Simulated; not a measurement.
# RbBr, LC-ωPBE: a self-consistent calculation at fixed positions

Program: an electronic-structure code (development build), plane waves with its own PAW datasets. The cell is a known structure type with other elements put in, then strained and with its atoms displaced. It was generated, and needn't be a real material.

## Input

Lengths are in Å, energies in eV and positions fractional. Keys for the starting density, mixing and convergence are left out.

```yaml
crystal:
  lattice:
    - [4.254353, -0.028897, -0.116494]
    - [-0.028897, 4.33049, 0.109395]
    - [-0.116494, 0.109395, 4.310769]
  atoms:
    - { symbol: Rb, position: [0.9928, 0.030435, 0.029027] }
    - { symbol: Br, position: [0.519154, 0.503985, 0.479165] }
kpoints:
  mp_grid: { grid: [3, 3, 3], shift: [0, 0, 0] }
magnetization:
  spin_polarized: false
scf:
  occupations: { method: gaussian, width: 0.0341 }
hamiltonian:
  pseudopotentials: { kind: paw }
  xc: lc_wpbe
basis:
  ecutwfc: 420
```

## Result

The hybrid ran on the mesh above. Its free energy and density were then corrected to a 4×4×4 mesh, by adding the change that a PBE run showed between the two meshes.

- Free energy: -6055.9652 eV per cell, -3027.9826 eV per atom (its zero depends on the PAW datasets)
- Valence electrons: 16
- k-points at the start of the run: 14
- Spin: not polarised

Electrons near each atom are the smooth valence density's integral over a sphere (radii in Å: Rb 1.40, Br 1.40). The spheres may overlap, only waves up to 11 Å⁻¹ are summed, and the values aren't ionic charges.

| Atom | Electrons |
|---|---|
| Rb 1 | 7.43 |
| Br 2 | 6.11 |

Long-wave Fourier components of the smooth valence density, as its integral over the cell times exp(-iG·r), in electrons:

| h k l | d, Å | Re | Im |
|---|---|---|---|
| 0 1 0 | 4.326 | 1.00 | -1.01 |
| 0 0 1 | 4.302 | 1.05 | -1.70 |
| 1 0 0 | 4.249 | 1.14 | 0.83 |
| 0 1 1 | 3.130 | 7.21 | -1.27 |
| 1 0 -1 | 3.108 | 7.25 | 0.21 |
| 1 -1 0 | 3.049 | 7.12 | 0.71 |
| 1 1 0 | 3.014 | 7.05 | -1.03 |
| 0 1 -1 | 2.977 | 6.94 | -0.48 |
| 1 0 1 | 2.945 | 6.82 | -0.53 |
| 1 -1 -1 | 2.579 | 1.14 | 1.81 |
| 1 1 -1 | 2.473 | 1.43 | 0.59 |
| 1 1 1 | 2.465 | 1.20 | -0.97 |
| 1 -1 1 | 2.405 | 1.35 | 0.10 |
| 0 2 0 | 2.163 | 3.20 | -0.91 |

This state isn't known to be the ground state.
